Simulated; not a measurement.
# Cu2S, PBE: a self-consistent calculation at fixed positions

Program: an electronic-structure code (development build), plane waves with its own PAW datasets. The cell is a known structure type with other elements put in, then strained and with its atoms displaced. It was generated, and needn't be a real material.

## Input

Lengths are in Å, energies in eV and positions fractional. Keys for the starting density, mixing and convergence are left out.

```yaml
crystal:
  lattice:
    - [0.003619, 2.797029, 2.794242]
    - [2.800902, -0.001408, 2.799269]
    - [2.799948, 2.801101, -0.000454]
  atoms:
    - { symbol: Cu, position: [0.258604, 0.226226, 0.26521] }
    - { symbol: Cu, position: [0.563927, 0.497678, 0.464596] }
    - { symbol: S, position: [0.06934, 0.00384, 0.983124] }
kpoints:
  mp_grid: { grid: [6, 6, 6], shift: [0.0, 0.0, 0.0] }
magnetization:
  spin_polarized: false
scf:
  occupations: { method: fermi_dirac }
  lower_state_search: "off"
hamiltonian:
  pseudopotentials: { kind: paw }
  xc: pbe
basis:
  ecutwfc: 420
```

## Result

- Free energy: -14151.9988 eV per cell, -4717.3329 eV per atom (its zero depends on the PAW datasets)
- Energy extrapolated to zero smearing: -14151.9940 eV per cell
- Valence electrons: 44
- k-points at the start of the run: 112
- Spin: not polarised

Electrons near each atom are the smooth valence density's integral over a sphere (radii in Å: Cu 1.40, S 1.32). The spheres may overlap, only waves up to 11 Å⁻¹ are summed, and the values aren't ionic charges.

| Atom | Electrons |
|---|---|
| Cu 1 | 18.89 |
| Cu 2 | 18.48 |
| S 3 | 5.36 |

Long-wave Fourier components of the smooth valence density, as its integral over the cell times exp(-iG·r), in electrons:

| h k l | d, Å | Re | Im |
|---|---|---|---|
| 0 1 0 | 3.234 | -9.89 | -15.1 |
| 0 0 1 | 3.233 | -13.2 | -18.0 |
| 1 1 1 | 3.232 | -12.1 | 16.5 |
| 1 0 0 | 3.227 | -12.0 | -10.3 |
| 1 0 1 | 2.800 | 2.11 | -1.16 |
| 0 1 1 | 2.799 | 1.92 | 2.75 |
| 1 1 0 | 2.797 | 1.08 | -7.72 |
| 0 1 -1 | 1.981 | 22.8 | 0.31 |
| 1 1 2 | 1.980 | 23.3 | -0.59 |
| 1 2 1 | 1.980 | 23.1 | -0.27 |
| 1 -1 0 | 1.978 | 22.1 | -7.15 |
| 2 1 1 | 1.977 | 21.3 | -7.18 |
| 1 0 -1 | 1.977 | 21.1 | -6.52 |
| 1 0 2 | 1.689 | -7.27 | 8.99 |

This state isn't known to be the ground state.
